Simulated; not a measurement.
# Rh3Sb4, PBE with spin-orbit coupling: a self-consistent calculation at fixed positions

Program: an electronic-structure code (development build), plane waves with its own PAW datasets. The cell is a crystal's, with a point defect. It was generated, and needn't be a real material.

## Input

Lengths are in Å, energies in eV and positions fractional. Keys for the starting density, mixing and convergence are left out.

```yaml
crystal:
  lattice:
    - [6.444926, 0.108706, -0.246824]
    - [0.102166, 6.1698, -0.00122]
    - [-0.151064, -0.000795, 3.701603]
  atoms:
    - { symbol: Rh, position: [0.211172, 0.024631, 0.277613] }
    - { symbol: Rh, position: [0.705697, 0.490957, 0.651328] }
    - { symbol: Rh, position: [0.304837, 0.476857, 0.264201] }
    - { symbol: Sb, position: [0.605156, 0.163831, 0.163915] }
    - { symbol: Sb, position: [0.423958, 0.796996, 0.68687] }
    - { symbol: Sb, position: [0.100471, 0.306896, 0.782577] }
    - { symbol: Sb, position: [0.915639, 0.638416, 0.225615] }
kpoints:
  mp_grid: { grid: [3, 3, 5], shift: [0.0, 0.5, 0.0] }
magnetization:
  noncollinear: true
  spin_orbit: true
scf:
  occupations: { method: fermi_dirac, width: 0.0156 }
hamiltonian:
  pseudopotentials: { kind: paw_fr }
  xc: pbe
basis:
  ecutwfc: 420
```

## Result

- Free energy: -45162.0275 eV per cell, -6451.7182 eV per atom (its zero depends on the PAW datasets)
- Energy extrapolated to zero smearing: -45162.0260 eV per cell
- Valence electrons: 111
- k-points at the start of the run: 23
- Spin: spinor wavefunctions, with every site's spin moment under 0.01 μB

Electrons near each atom are the smooth valence density's integral over a sphere (radii in Å: Rh 1.40, Sb 1.40). The spheres may overlap, only waves up to 11 Å⁻¹ are summed, and the values aren't ionic charges.

| Atom | Electrons |
|---|---|
| Rh 1 | 16.44 |
| Rh 2 | 16.56 |
| Rh 3 | 16.56 |
| Sb 4 | 13.08 |
| Sb 5 | 13.31 |
| Sb 6 | 13.42 |
| Sb 7 | 13.32 |

Long-wave Fourier components of the smooth valence density, as its integral over the cell times exp(-iG·r), in electrons:

| h k l | d, Å | Re | Im |
|---|---|---|---|
| 1 0 0 | 6.427 | -5.75 | -13.6 |
| 0 1 0 | 6.167 | -17.5 | -6.32 |
| 1 1 0 | 4.526 | -8.56 | -15.6 |
| 1 -1 0 | 4.377 | -2.66 | -9.98 |
| 0 0 1 | 3.693 | -5.55 | -13.9 |
| 1 0 -1 | 3.317 | 15.6 | 4.13 |
| 2 0 0 | 3.213 | -13.5 | -6.23 |
| 0 1 1 | 3.171 | 3.12 | -15.2 |
| 0 1 -1 | 3.166 | 7.72 | 0.48 |
| 1 0 1 | 3.098 | -7.37 | -2.49 |
| 0 2 0 | 3.084 | 11.9 | -4.93 |
| 1 1 -1 | 2.941 | -36.1 | 12.6 |
| 1 -1 -1 | 2.902 | 12.8 | 5.15 |
| 2 1 0 | 2.890 | -20.6 | -3.24 |

This state isn't known to be the ground state.
